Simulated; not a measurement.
# Lu2P2O8, RPBE: a self-consistent calculation at fixed positions

Program: an electronic-structure code (development build), plane waves with its own PAW datasets. The cell is a slab in vacuum. It was generated, and needn't be a real material.

## Input

Lengths are in Å, energies in eV and positions fractional. Keys for the starting density, mixing and convergence are left out.

```yaml
crystal:
  lattice:
    - [5.750471, 0.0, 0.0]
    - [-2.603794, -5.150023, 0.0]
    - [0.0, 0.0, 21.35174612]
  atoms:
    - { symbol: Lu, position: [0.579905, 0.300656, 0.48556344] }
    - { symbol: Lu, position: [0.065412, 0.302042, 0.59048347] }
    - { symbol: P, position: [0.602407, 0.852734, 0.6019061] }
    - { symbol: P, position: [0.108832, 0.810457, 0.484068] }
    - { symbol: O, position: [0.501859, 0.537066, 0.55969632] }
    - { symbol: O, position: [0.992472, 0.573424, 0.52093729] }
    - { symbol: O, position: [0.835605, 0.279171, 0.40073419] }
    - { symbol: O, position: [0.818026, 0.729649, 0.44278366] }
    - { symbol: O, position: [0.109599, 0.044072, 0.51415238] }
    - { symbol: O, position: [0.351176, 0.466046, 0.39809391] }
    - { symbol: O, position: [0.296631, 0.892619, 0.43340461] }
    - { symbol: O, position: [0.672051, 0.084982, 0.55623504] }
kpoints:
  mp_grid: { grid: [4, 4, 1], shift: [0.0, 0.0, 0.0] }
magnetization:
  spin_polarized: false
scf:
  occupations: { method: fermi_dirac }
  lower_state_search: "off"
hamiltonian:
  pseudopotentials: { kind: paw }
  xc: rpbe
efield:
  axis: 3
  dipole_correction: true
  amplitude: 0.26
basis:
  ecutwfc: 420
```

## Result

- Free energy: -35555.9811 eV per cell, -2962.9984 eV per atom (its zero depends on the PAW datasets)
- Energy extrapolated to zero smearing: -35555.7657 eV per cell
- Valence electrons: 108
- k-points at the start of the run: 10
- Spin: not polarised

Electrons near each atom are the smooth valence density's integral over a sphere (radii in Å: Lu 1.40, P 1.39, O 0.95). The spheres may overlap, only waves up to 11 Å⁻¹ are summed, and the values aren't ionic charges.

| Atom | Electrons |
|---|---|
| Lu 1 | 22.89 |
| Lu 2 | 22.83 |
| P 3 | 5.75 |
| P 4 | 10.19 |
| O 5 | 5.65 |
| O 6 | 6.03 |
| O 7 | 5.19 |
| O 8 | 5.55 |
| O 9 | 5.95 |
| O 10 | 5.12 |
| O 11 | 5.89 |
| O 12 | 5.95 |

Long-wave Fourier components of the smooth valence density, as its integral over the cell times exp(-iG·r), in electrons:

| h k l | d, Å | Re | Im |
|---|---|---|---|
| 0 0 1 | 21.352 | -97.9 | 7.19 |
| 0 0 2 | 10.676 | 71.4 | -11.6 |
| 0 0 3 | 7.117 | -38.1 | 11.8 |
| 0 0 4 | 5.338 | 8.70 | -8.00 |
| 0 1 0 | 5.150 | -13.0 | -32.5 |
| 1 0 0 | 5.132 | 2.43 | 3.56 |
| 0 1 1 | 5.006 | 18.6 | 29.0 |
| 0 1 -1 | 5.006 | 4.11 | 29.2 |
| 1 0 1 | 4.990 | 1.74 | 4.21 |
| 1 0 -1 | 4.990 | -2.94 | -12.7 |
| 1 -1 0 | 4.907 | -2.87 | -0.72 |
| 1 -1 1 | 4.782 | -12.2 | 7.68 |
| 1 -1 -1 | 4.782 | 18.1 | 3.06 |
| 0 1 2 | 4.638 | -19.7 | -19.4 |

This state isn't known to be the ground state.
